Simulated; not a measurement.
# Co2O2F2H2, r2SCAN +U: a self-consistent calculation at fixed positions

Program: an electronic-structure code (development build), plane waves with its own PAW datasets. The cell is a known structure type with other elements put in, at an estimated volume. It was generated, and needn't be a real material.

## Input

Lengths are in Å, energies in eV and positions fractional. Keys for the starting density, mixing and convergence are left out.

```yaml
crystal:
  lattice:
    - [2.97967564, 0.0, 0.0]
    - [-1.48983832, 2.58047503, 0.0]
    - [0.0, 0.0, 8.31793635]
  atoms:
    - { symbol: Co, position: [0.3333, 0.6667, 0.00791], spin: 3.0 }
    - { symbol: Co, position: [0.6666, 0.3333, 0.50791], spin: -3.0 }
    - { symbol: O, position: [0.0, 0.0, 0.0892] }
    - { symbol: O, position: [0.0, 0.0, 0.5892] }
    - { symbol: F, position: [0.3333, 0.6667, 0.3433] }
    - { symbol: F, position: [0.6666, 0.3333, 0.8433] }
    - { symbol: H, position: [0.0, 0.0, 0.18] }
    - { symbol: H, position: [0.0, 0.0, 0.68] }
kpoints:
  mp_grid: { grid: [7, 7, 2], shift: [0.0, 0.0, 0.5] }
magnetization:
  spin_polarized: true
scf:
  occupations: { method: fermi_dirac }
hamiltonian:
  pseudopotentials: { kind: paw }
  xc: r2scan
  hubbard:
    projectors: all-electron-ortho-atomic
    sites: [{ species: Co, l: d, u_eff: 2.73 }]
basis:
  ecutwfc: 500
```

## Result

- Free energy: -13046.9315 eV per cell, -1630.8664 eV per atom (its zero depends on the PAW datasets)
- Energy extrapolated to zero smearing: -13046.9315 eV per cell
- Valence electrons: 62
- k-points at the start of the run: 49
- Spin: collinear
- Total spin moment of the cell: about 0.0 μB

Electrons near each atom are the smooth valence density's integral over a sphere (radii in Å: Co 1.39, O 0.95, F 0.96, H 0.66). The spheres may overlap, only waves up to 11 Å⁻¹ are summed, and the values aren't ionic charges. The spin moments are the program's own, from other spheres that don't overlap.

| Atom | Electrons | Spin moment, μB |
|---|---|---|
| Co 1 | 17.22 | 2.48 |
| Co 2 | 17.22 | -2.48 |
| O 3 | 6.31 | 0.04 |
| O 4 | 6.31 | -0.04 |
| F 5 | 6.75 | -0.07 |
| F 6 | 6.75 | 0.07 |
| H 7 | 1.81 | 0.00 |
| H 8 | 1.81 | 0.00 |

Long-wave Fourier components of the smooth valence density, as its integral over the cell times exp(-iG·r), in electrons:

| h k l | d, Å | Re | Im |
|---|---|---|---|
| 0 0 2 | 4.159 | 27.0 | -1.86 |
| 1 -1 0 | 2.580 | -7.38 | -0.01 |
| 0 1 0 | 2.580 | -7.37 | 0.00 |
| 1 0 0 | 2.580 | -7.38 | -0.01 |
| 1 -1 1 | 2.465 | 7.99 | 14.7 |
| 1 -1 -1 | 2.465 | -8.00 | 14.7 |
| 0 1 1 | 2.465 | 8.00 | 14.7 |
| 0 1 -1 | 2.465 | -8.00 | 14.7 |
| 1 0 1 | 2.465 | -7.99 | -14.7 |
| 1 0 -1 | 2.465 | 8.00 | -14.7 |
| 1 -1 2 | 2.193 | -6.03 | -9.98 |
| 1 -1 -2 | 2.193 | -6.03 | 9.97 |
| 0 1 2 | 2.193 | -6.02 | -9.97 |
| 0 1 -2 | 2.193 | -6.02 | 9.97 |

This state isn't known to be the ground state.
